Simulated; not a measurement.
# Lu8Ge15GaNi8, RPBE: a self-consistent calculation at fixed positions

Program: an electronic-structure code (development build), plane waves with its own PAW datasets. The cell is a crystal's, with a point defect. It was generated, and needn't be a real material.

## Input

Lengths are in Å, energies in eV and positions fractional. Keys for the starting density, mixing and convergence are left out.

```yaml
crystal:
  lattice:
    - [2.037959, 4.10995, 7.741559]
    - [8.121883, -0.039188, 0.028742]
    - [1.982679, 4.181473, -7.765435]
  atoms:
    - { symbol: Lu, position: [0.791252, 0.256408, 0.193129] }
    - { symbol: Lu, position: [0.799587, 0.753339, 0.19762] }
    - { symbol: Lu, position: [0.204968, 0.252675, 0.798836] }
    - { symbol: Lu, position: [0.204544, 0.748977, 0.801315] }
    - { symbol: Lu, position: [0.749286, 0.37263, 0.750798] }
    - { symbol: Lu, position: [0.758004, 0.868788, 0.758552] }
    - { symbol: Lu, position: [0.238439, 0.128293, 0.239286] }
    - { symbol: Lu, position: [0.234493, 0.638798, 0.237569] }
    - { symbol: Ge, position: [0.919421, 0.992727, 0.079122] }
    - { symbol: Ge, position: [0.921521, 0.502663, 0.072707] }
    - { symbol: Ge, position: [0.081161, 0.999739, 0.929162] }
    - { symbol: Ge, position: [0.075086, 0.496221, 0.92269] }
    - { symbol: Ge, position: [0.4664, 0.423596, 0.854259] }
    - { symbol: Ge, position: [0.467264, 0.91448, 0.858435] }
    - { symbol: Ga, position: [0.149848, 0.078254, 0.539392] }
    - { symbol: Ge, position: [0.142127, 0.573901, 0.536885] }
    - { symbol: Ge, position: [0.543059, 0.069413, 0.151662] }
    - { symbol: Ge, position: [0.549617, 0.569577, 0.157513] }
    - { symbol: Ge, position: [0.857345, 0.425337, 0.470273] }
    - { symbol: Ge, position: [0.843606, 0.920917, 0.461712] }
    - { symbol: Ge, position: [0.584189, 0.25372, 0.421501] }
    - { symbol: Ge, position: [0.577607, 0.754721, 0.417221] }
    - { symbol: Ge, position: [0.421227, 0.243564, 0.575377] }
    - { symbol: Ge, position: [0.424403, 0.746044, 0.585885] }
    - { symbol: Ni, position: [0.388538, 0.378865, 0.09913] }
    - { symbol: Ni, position: [0.38277, 0.872142, 0.08813] }
    - { symbol: Ni, position: [0.903059, 0.126717, 0.606648] }
    - { symbol: Ni, position: [0.906495, 0.62428, 0.605165] }
    - { symbol: Ni, position: [0.592947, 0.120618, 0.89381] }
    - { symbol: Ni, position: [0.591417, 0.623771, 0.894892] }
    - { symbol: Ni, position: [0.097991, 0.376535, 0.399408] }
    - { symbol: Ni, position: [0.104598, 0.873577, 0.399128] }
kpoints:
  mp_grid: { grid: [3, 3, 3], shift: [0.5, 0.5, 0.0] }
magnetization:
  spin_polarized: false
scf:
  occupations: { method: fermi_dirac, width: 0.1092 }
  lower_state_search: "off"
hamiltonian:
  pseudopotentials: { kind: paw }
  xc: rpbe
basis:
  ecutwfc: 420
```

## Result

- Free energy: -233032.2843 eV per cell, -7282.2589 eV per atom (its zero depends on the PAW datasets)
- Energy extrapolated to zero smearing: -233032.0614 eV per cell
- Valence electrons: 567
- k-points at the start of the run: 14
- Spin: not polarised

Electrons near each atom are the smooth valence density's integral over a sphere (radii in Å: Lu 1.40, Ge 1.40, Ga 1.40, Ni 1.38). The spheres may overlap, only waves up to 11 Å⁻¹ are summed, and the values aren't ionic charges.

| Atom | Electrons |
|---|---|
| Lu 1 | 23.04 |
| Lu 2 | 23.10 |
| Lu 3 | 23.02 |
| Lu 4 | 23.00 |
| Lu 5 | 22.87 |
| Lu 6 | 22.87 |
| Lu 7 | 22.85 |
| Lu 8 | 22.85 |
| Ge 9 | 13.33 |
| Ge 10 | 13.30 |
| Ge 11 | 13.38 |
| Ge 12 | 13.37 |
| Ge 13 | 13.40 |
| Ge 14 | 13.43 |
| Ga 15 | 12.42 |
| Ge 16 | 13.34 |
| Ge 17 | 13.27 |
| Ge 18 | 13.30 |
| Ge 19 | 13.37 |
| Ge 20 | 13.30 |
| Ge 21 | 13.09 |
| Ge 22 | 13.05 |
| Ge 23 | 13.09 |
| Ge 24 | 13.14 |
| Ni 25 | 18.02 |
| Ni 26 | 18.13 |
| Ni 27 | 18.02 |
| Ni 28 | 18.17 |
| Ni 29 | 18.12 |
| Ni 30 | 18.26 |
| Ni 31 | 18.09 |
| Ni 32 | 18.00 |

Long-wave Fourier components of the smooth valence density, as the integral over the cell of the density times exp(-iG·r), in electrons:

| h k l | d, Å | Re | Im |
|---|---|---|---|
| 1 0 -1 | 7.753 | -45.5 | 0.17 |
| 0 0 1 | 7.353 | 17.5 | 2.64 |
| 0 1 0 | 7.325 | -2.12 | 3.83 |
| 1 0 0 | 7.297 | 12.9 | -0.92 |
| 1 1 0 | 6.588 | -0.80 | 0.44 |
| 0 1 1 | 6.576 | 3.32 | 0.78 |
| 1 1 -1 | 5.352 | 1.47 | 0.52 |
| 1 -1 -1 | 5.297 | 5.13 | -0.09 |
| 1 1 1 | 4.556 | 3.76 | -1.92 |
| 0 1 -1 | 4.422 | 1.05 | 4.51 |
| 1 0 -2 | 4.407 | -17.5 | 3.60 |
| 1 -1 0 | 4.394 | -3.16 | -2.66 |
| 2 0 -1 | 4.371 | -15.8 | -3.94 |
| 2 1 -1 | 4.217 | 1.82 | -0.88 |

This state isn't known to be the ground state. Spin polarisation was switched off, and a magnetic state may lie much lower.
